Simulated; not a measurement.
# TaF2Pb, a composed functional: a self-consistent calculation at fixed positions

Program: an electronic-structure code (development build), plane waves with its own PAW datasets. The cell is a known structure type with other elements put in, then strained and with its atoms displaced. It was generated, and needn't be a real material.

## Input

Lengths are in Å, energies in eV and positions fractional. Keys for the starting density, mixing and convergence are left out.

```yaml
crystal:
  lattice:
    - [3.099292, 0.012377, -0.003067]
    - [-1.538927, 2.722214, 0.02628]
    - [-0.008335, 0.077667, 8.651355]
  atoms:
    - { symbol: Ta, position: [0.32011, 0.651645, 0.485805] }
    - { symbol: F, position: [0.95415, 0.979936, 0.316922] }
    - { symbol: F, position: [0.968818, 0.951339, 0.693368] }
    - { symbol: Pb, position: [0.02671, 0.067287, 0.984194] }
kpoints:
  mp_grid: { grid: [4, 4, 1], shift: [0, 0, 0] }
magnetization:
  spin_polarized: false
scf:
  occupations: { method: fermi_dirac }
hamiltonian:
  pseudopotentials: { kind: paw }
  xc:
    exchange: pbe
    correlation: pbe
    exx: { coeff: 0.312, omega: 0.269 }
basis:
  ecutwfc: 420
```

## Result

The hybrid ran on the mesh above. Its free energy and density were then corrected to a 7×7×2 mesh, by adding the change that a PBE run showed between the two meshes.

- Free energy: -23457.9513 eV per cell, -5864.4878 eV per atom (its zero depends on the PAW datasets)
- Valence electrons: 41
- k-points at the start of the run: 10
- Spin: not polarised

Electrons near each atom are the smooth valence density's integral over a sphere (radii in Å: Ta 1.40, F 0.96, Pb 1.40). The spheres may overlap, only waves up to 11 Å⁻¹ are summed, and the values aren't ionic charges.

| Atom | Electrons |
|---|---|
| Ta 1 | 10.79 |
| F 2 | 6.73 |
| F 3 | 6.68 |
| Pb 4 | 12.04 |

Long-wave Fourier components of the smooth valence density, as its integral over the cell times exp(-iG·r), in electrons:

| h k l | d, Å | Re | Im |
|---|---|---|---|
| 0 0 1 | 8.650 | -4.10 | 0.42 |
| 0 0 2 | 4.325 | 9.96 | 4.11 |
| 0 0 3 | 2.883 | 10.3 | -0.63 |
| 0 1 0 | 2.728 | 12.9 | 3.93 |
| 1 0 0 | 2.704 | 14.1 | -3.51 |
| 1 -1 0 | 2.686 | 13.8 | 6.55 |
| 0 1 1 | 2.615 | 4.91 | -6.79 |
| 0 1 -1 | 2.588 | 5.22 | -8.29 |
| 1 0 1 | 2.586 | 4.81 | 3.71 |
| 1 0 -1 | 2.576 | 4.63 | 1.58 |
| 1 -1 -1 | 2.573 | 3.32 | -3.96 |
| 1 -1 1 | 2.557 | 6.26 | -1.95 |
| 0 1 2 | 2.326 | -3.86 | 0.94 |
| 1 0 2 | 2.300 | -2.54 | -5.33 |

This state isn't known to be the ground state.
